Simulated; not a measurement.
# F4Cr2, revPBE +U: a self-consistent calculation at fixed positions

Program: an electronic-structure code (development build), plane waves with its own PAW datasets. The cell is a known structure type with other elements put in, at an estimated volume. It was generated, and needn't be a real material.

## Input

Lengths are in Å, energies in eV and positions fractional. Keys for the starting density, mixing and convergence are left out.

```yaml
crystal:
  lattice:
    - [4.768292, 0.0, 0.0]
    - [0.0, 4.768292, 0.0]
    - [0.0, 0.0, 3.211623]
  atoms:
    - { symbol: F, position: [0.305, 0.305, 0.0] }
    - { symbol: F, position: [0.195, 0.805, 0.5] }
    - { symbol: F, position: [0.695, 0.695, 0.0] }
    - { symbol: F, position: [0.805, 0.195, 0.5] }
    - { symbol: Cr, position: [0.0, 0.0, 0.0], spin: 3.0 }
    - { symbol: Cr, position: [0.5, 0.5, 0.5], spin: 3.0 }
kpoints:
  mp_grid: { grid: [4, 4, 6], shift: [0.5, 0.5, 0.0] }
magnetization:
  spin_polarized: true
scf:
  occupations: { method: fermi_dirac }
hamiltonian:
  pseudopotentials: { kind: paw }
  xc: revpbe
  hubbard:
    projectors: all-electron-ortho-atomic
    sites: [{ species: Cr, l: d, u_eff: 5.78 }]
basis:
  ecutwfc: 420
```

## Result

- Free energy: -10000.1034 eV per cell, -1666.6839 eV per atom (its zero depends on the PAW datasets)
- Energy extrapolated to zero smearing: -10000.1034 eV per cell
- Valence electrons: 56
- k-points at the start of the run: 12
- Spin: collinear
- Total spin moment of the cell: about 8.0 μB

Electrons near each atom are the smooth valence density's integral over a sphere (radii in Å: F 0.96, Cr 1.40). The spheres may overlap, only waves up to 11 Å⁻¹ are summed, and the values aren't ionic charges. The spin moments are the program's own, from other spheres that don't overlap.

| Atom | Electrons | Spin moment, μB |
|---|---|---|
| F 1 | 6.79 | 0.03 |
| F 2 | 6.79 | 0.03 |
| F 3 | 6.79 | 0.03 |
| F 4 | 6.79 | 0.03 |
| Cr 5 | 13.30 | 3.22 |
| Cr 6 | 13.30 | 3.22 |

Long-wave Fourier components of the smooth valence density, as the integral over the cell of the density times exp(-iG·r), in electrons:

| h k l | d, Å | Re | Im |
|---|---|---|---|
| 1 1 0 | 3.372 | 22.6 | 0.00 |
| 1 -1 0 | 3.372 | 22.6 | 0.00 |
| 0 1 1 | 2.664 | 10.3 | 0.00 |
| 0 1 -1 | 2.664 | 10.3 | 0.00 |
| 1 0 1 | 2.664 | 10.3 | 0.00 |
| 1 0 -1 | 2.664 | 10.3 | 0.00 |
| 0 2 0 | 2.384 | 1.39 | 0.00 |
| 2 0 0 | 2.384 | 1.39 | 0.00 |
| 1 1 1 | 2.325 | -16.4 | 0.00 |
| 1 1 -1 | 2.325 | -16.4 | 0.00 |
| 1 -1 1 | 2.325 | 16.4 | 0.00 |
| 1 -1 -1 | 2.325 | 16.4 | 0.00 |
| 1 2 0 | 2.132 | 10.5 | 0.00 |
| 1 -2 0 | 2.132 | -10.5 | 0.00 |

This state isn't known to be the ground state.
